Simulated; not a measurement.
# PtK2Se6, r2SCAN: a self-consistent calculation at fixed positions

Program: an electronic-structure code (development build), plane waves with its own PAW datasets. The cell is a known structure type with other elements put in, at an estimated volume. It was generated, and needn't be a real material.

## Input

Lengths are in Å, energies in eV and positions fractional. Keys for the starting density, mixing and convergence are left out.

```yaml
crystal:
  lattice:
    - [0.0, 4.79344, 4.79344]
    - [4.79344, 0.0, 4.79344]
    - [4.79344, 4.79344, 0.0]
  atoms:
    - { symbol: Pt, position: [0.0, 0.0, 0.0] }
    - { symbol: K, position: [0.25, 0.25, 0.25] }
    - { symbol: K, position: [0.75, 0.75, 0.75] }
    - { symbol: Se, position: [0.765, 0.235, 0.235] }
    - { symbol: Se, position: [0.235, 0.765, 0.235] }
    - { symbol: Se, position: [0.235, 0.765, 0.765] }
    - { symbol: Se, position: [0.765, 0.235, 0.765] }
    - { symbol: Se, position: [0.235, 0.235, 0.765] }
    - { symbol: Se, position: [0.765, 0.765, 0.235] }
kpoints:
  mp_grid: { grid: [3, 3, 3], shift: [0.0, 0.0, 0.0] }
magnetization:
  spin_polarized: false
scf:
  occupations: { method: fermi_dirac }
  lower_state_search: "off"
hamiltonian:
  pseudopotentials: { kind: paw }
  xc: r2scan
basis:
  ecutwfc: 500
```

## Result

- Free energy: -48490.0100 eV per cell, -5387.7789 eV per atom (its zero depends on the PAW datasets)
- Energy extrapolated to zero smearing: -48489.8253 eV per cell
- Valence electrons: 132
- k-points at the start of the run: 4
- Spin: not polarised

Electrons near each atom are the smooth valence density's integral over a sphere (radii in Å: Pt 1.40, K 1.40, Se 1.40). The spheres may overlap, only waves up to 11 Å⁻¹ are summed, and the values aren't ionic charges.

| Atom | Electrons |
|---|---|
| Pt 1 | 18.20 |
| K 2 | 7.83 |
| K 3 | 7.83 |
| Se 4 | 15.10 |
| Se 5 | 15.10 |
| Se 6 | 15.10 |
| Se 7 | 15.10 |
| Se 8 | 15.10 |
| Se 9 | 15.10 |

Long-wave Fourier components of the smooth valence density, as its integral over the cell times exp(-iG·r), in electrons:

| h k l | d, Å | Re | Im |
|---|---|---|---|
| 0 0 1 | 5.535 | 23.1 | 0.00 |
| 0 1 0 | 5.535 | 23.1 | 0.00 |
| 1 0 0 | 5.535 | 23.1 | 0.00 |
| 1 1 1 | 5.535 | 23.1 | 0.00 |
| 0 1 1 | 4.793 | 28.2 | 0.00 |
| 1 0 1 | 4.793 | 28.2 | 0.00 |
| 1 1 0 | 4.793 | 28.2 | 0.00 |
| 0 1 -1 | 3.389 | 0.41 | 0.00 |
| 1 0 -1 | 3.389 | 0.41 | 0.00 |
| 1 1 2 | 3.389 | 0.41 | 0.00 |
| 1 2 1 | 3.389 | 0.41 | 0.00 |
| 1 -1 0 | 3.389 | 0.41 | 0.00 |
| 2 1 1 | 3.389 | 0.41 | 0.00 |
| 0 1 2 | 2.891 | 8.59 | 0.00 |

This state isn't known to be the ground state.
